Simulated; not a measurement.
# Ni8Si2Ho2, a composed functional +U: a self-consistent calculation at fixed positions

Program: an electronic-structure code (development build), plane waves with its own PAW datasets. The cell is a known structure type with other elements put in, at an estimated volume. It was generated, and needn't be a real material.

## Input

Lengths are in Å, energies in eV and positions fractional. Keys for the starting density, mixing and convergence are left out.

```yaml
crystal:
  lattice:
    - [5.142411, 0.0, 0.0]
    - [-2.571206, 4.453459, 0.0]
    - [0.0, 0.0, 7.183295]
  atoms:
    - { symbol: Ni, position: [0.5, 0.0, 0.2091] }
    - { symbol: Ni, position: [0.5, 0.5, 0.2091] }
    - { symbol: Ni, position: [0.0, 0.5, 0.2091] }
    - { symbol: Ni, position: [0.0, 0.5, 0.7909] }
    - { symbol: Ni, position: [0.5, 0.5, 0.7909] }
    - { symbol: Ni, position: [0.5, 0.0, 0.7909] }
    - { symbol: Ni, position: [0.3333, 0.6667, 0.5] }
    - { symbol: Ni, position: [0.6666, 0.3333, 0.5] }
    - { symbol: Si, position: [0.3333, 0.6667, 0.0] }
    - { symbol: Si, position: [0.6666, 0.3333, 0.0] }
    - { symbol: Ho, position: [0.0, 0.0, 0.5] }
    - { symbol: Ho, position: [0.0, 0.0, 0.0] }
kpoints:
  mp_grid: { grid: [4, 4, 3], shift: [0.0, 0.0, 0.0] }
magnetization:
  spin_polarized: false
scf:
  occupations: { method: gaussian, width: 0.081 }
hamiltonian:
  pseudopotentials: { kind: paw }
  xc:
    exchange: { pbe: { weight: 1.0, kappa: 0.615, mu: 0.1453 } }
    correlation: pbe
  hubbard:
    projectors: all-electron-ortho-atomic
    sites:
      - { species: Ho, l: f, u_eff: 3.31 }
      - { species: Ni, l: d, u_eff: 5.42 }
basis:
  ecutwfc: 420
```

## Result

- Free energy: -70124.9099 eV per cell, -5843.7425 eV per atom (its zero depends on the PAW datasets)
- Energy extrapolated to zero smearing: -70124.8806 eV per cell
- Valence electrons: 194
- k-points at the start of the run: 26 (the crystal's symmetry wasn't imposed)
- Spin: not polarised

Electrons near each atom are the smooth valence density's integral over a sphere (radii in Å: Ni 1.38, Si 1.40, Ho 1.40). The spheres may overlap, only waves up to 11 Å⁻¹ are summed, and the values aren't ionic charges.

| Atom | Electrons |
|---|---|
| Ni 1 | 18.24 |
| Ni 2 | 18.24 |
| Ni 3 | 18.24 |
| Ni 4 | 18.24 |
| Ni 5 | 18.24 |
| Ni 6 | 18.24 |
| Ni 7 | 17.62 |
| Ni 8 | 17.62 |
| Si 9 | 4.95 |
| Si 10 | 4.95 |
| Ho 11 | 18.81 |
| Ho 12 | 18.97 |

Eigenvalues of the Hubbard occupation matrices (for one spin):

- Ni 1 3d: 0.88 0.89 0.91 0.92 0.93
- Ni 2 3d: 0.88 0.89 0.90 0.93 0.93
- Ni 3 3d: 0.88 0.89 0.91 0.92 0.93
- Ni 4 3d: 0.88 0.89 0.91 0.92 0.93
- Ni 5 3d: 0.88 0.89 0.90 0.93 0.93
- Ni 6 3d: 0.88 0.89 0.91 0.92 0.93
- Ni 7 3d: 0.88 0.88 0.92 0.93 0.93
- Ni 8 3d: 0.88 0.88 0.92 0.93 0.93
- Ho 11 4f: 0.01 0.28 1.00 1.00 1.00 1.00 1.00
- Ho 12 4f: 0.01 0.29 0.99 0.99 1.00 1.00 1.00

Long-wave Fourier components of the smooth valence density, as the integral over the cell of the density times exp(-iG·r), in electrons:

| h k l | d, Å | Re | Im |
|---|---|---|---|
| 0 0 1 | 7.183 | -1.66 | 0.00 |
| 0 1 0 | 4.454 | -16.3 | 0.00 |
| 1 -1 0 | 4.454 | -16.3 | -0.01 |
| 1 0 0 | 4.454 | -16.3 | -0.01 |
| 0 1 1 | 3.785 | 5.60 | 0.00 |
| 0 1 -1 | 3.785 | 5.62 | 0.00 |
| 1 -1 1 | 3.785 | 5.62 | 0.00 |
| 1 -1 -1 | 3.785 | 5.62 | 0.00 |
| 1 0 1 | 3.785 | 5.61 | 0.00 |
| 1 0 -1 | 3.785 | 5.62 | 0.00 |
| 0 0 2 | 3.592 | -13.9 | 0.00 |
| 0 1 2 | 2.796 | 34.7 | 0.00 |
| 0 1 -2 | 2.796 | 34.7 | 0.00 |
| 1 -1 2 | 2.796 | 34.7 | 0.00 |

This state isn't known to be the ground state. Spin polarisation was switched off, and a magnetic state may lie much lower.
